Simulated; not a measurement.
# Tb2Ni4AsSi3, LDA: a self-consistent calculation at fixed positions

Program: an electronic-structure code (development build), plane waves with its own PAW datasets. The cell is a crystal's, with a point defect. It was generated, and needn't be a real material.

## Input

Lengths are in Å, energies in eV and positions fractional. Keys for the starting density, mixing and convergence are left out.

```yaml
crystal:
  lattice:
    - [-2.038886, 1.912541, 4.861319]
    - [4.090634, 0.047526, -0.014357]
    - [2.133938, 6.099439, -4.971804]
  atoms:
    - { symbol: Tb, position: [0.968552, 0.935697, 0.981736] }
    - { symbol: Tb, position: [0.528265, 0.98236, 0.540649] }
    - { symbol: Ni, position: [0.171852, 0.266772, 0.639332] }
    - { symbol: Ni, position: [0.638722, 0.212112, 0.145339] }
    - { symbol: Ni, position: [0.342886, 0.744251, 0.857328] }
    - { symbol: Ni, position: [0.894703, 0.767116, 0.343474] }
    - { symbol: As, position: [0.05798, 0.329322, 0.321706] }
    - { symbol: Si, position: [0.586345, 0.394164, 0.834105] }
    - { symbol: Si, position: [0.416267, 0.652173, 0.163371] }
    - { symbol: Si, position: [0.940887, 0.625529, 0.643548] }
kpoints:
  mp_grid: { grid: [4, 5, 3], shift: [0.0, 0.0, 0.0] }
magnetization:
  spin_polarized: false
scf:
  occupations: { method: fermi_dirac }
  lower_state_search: "off"
hamiltonian:
  pseudopotentials: { kind: paw }
  xc: lda
basis:
  ecutwfc: 420
```

## Result

- Free energy: -49157.8980 eV per cell, -4915.7898 eV per atom (its zero depends on the PAW datasets)
- Energy extrapolated to zero smearing: -49157.0444 eV per cell
- Valence electrons: 137
- k-points at the start of the run: 31
- Spin: not polarised

Electrons near each atom are the smooth valence density's integral over a sphere (radii in Å: Tb 1.40, Ni 1.38, As 1.40, Si 1.40). The spheres may overlap, only waves up to 11 Å⁻¹ are summed, and the values aren't ionic charges.

| Atom | Electrons |
|---|---|
| Tb 1 | 16.96 |
| Tb 2 | 16.92 |
| Ni 3 | 18.02 |
| Ni 4 | 18.04 |
| Ni 5 | 17.96 |
| Ni 6 | 18.13 |
| As 7 | 14.63 |
| Si 8 | 3.64 |
| Si 9 | 3.55 |
| Si 10 | 3.61 |

Long-wave Fourier components of the smooth valence density, as its integral over the cell times exp(-iG·r), in electrons:

| h k l | d, Å | Re | Im |
|---|---|---|---|
| 0 0 1 | 7.481 | -3.57 | -4.82 |
| 1 0 0 | 4.984 | 10.9 | -3.21 |
| 1 0 -1 | 4.880 | -34.3 | 18.9 |
| 1 -1 -1 | 3.781 | 11.4 | -9.86 |
| 0 1 0 | 3.763 | 19.8 | -1.11 |
| 0 0 2 | 3.740 | 0.22 | 2.83 |
| 1 0 1 | 3.669 | 26.5 | -9.06 |
| 0 1 1 | 3.602 | -4.92 | 11.8 |
| 1 0 -2 | 3.548 | -10.2 | -15.5 |
| 1 -1 0 | 3.544 | -3.87 | 10.3 |
| 1 -1 -2 | 3.227 | 3.71 | -10.2 |
| 0 1 -1 | 3.164 | 10.8 | 6.25 |
| 0 1 2 | 2.895 | -20.3 | 0.99 |
| 1 -1 1 | 2.828 | -18.2 | -5.83 |

This state isn't known to be the ground state.
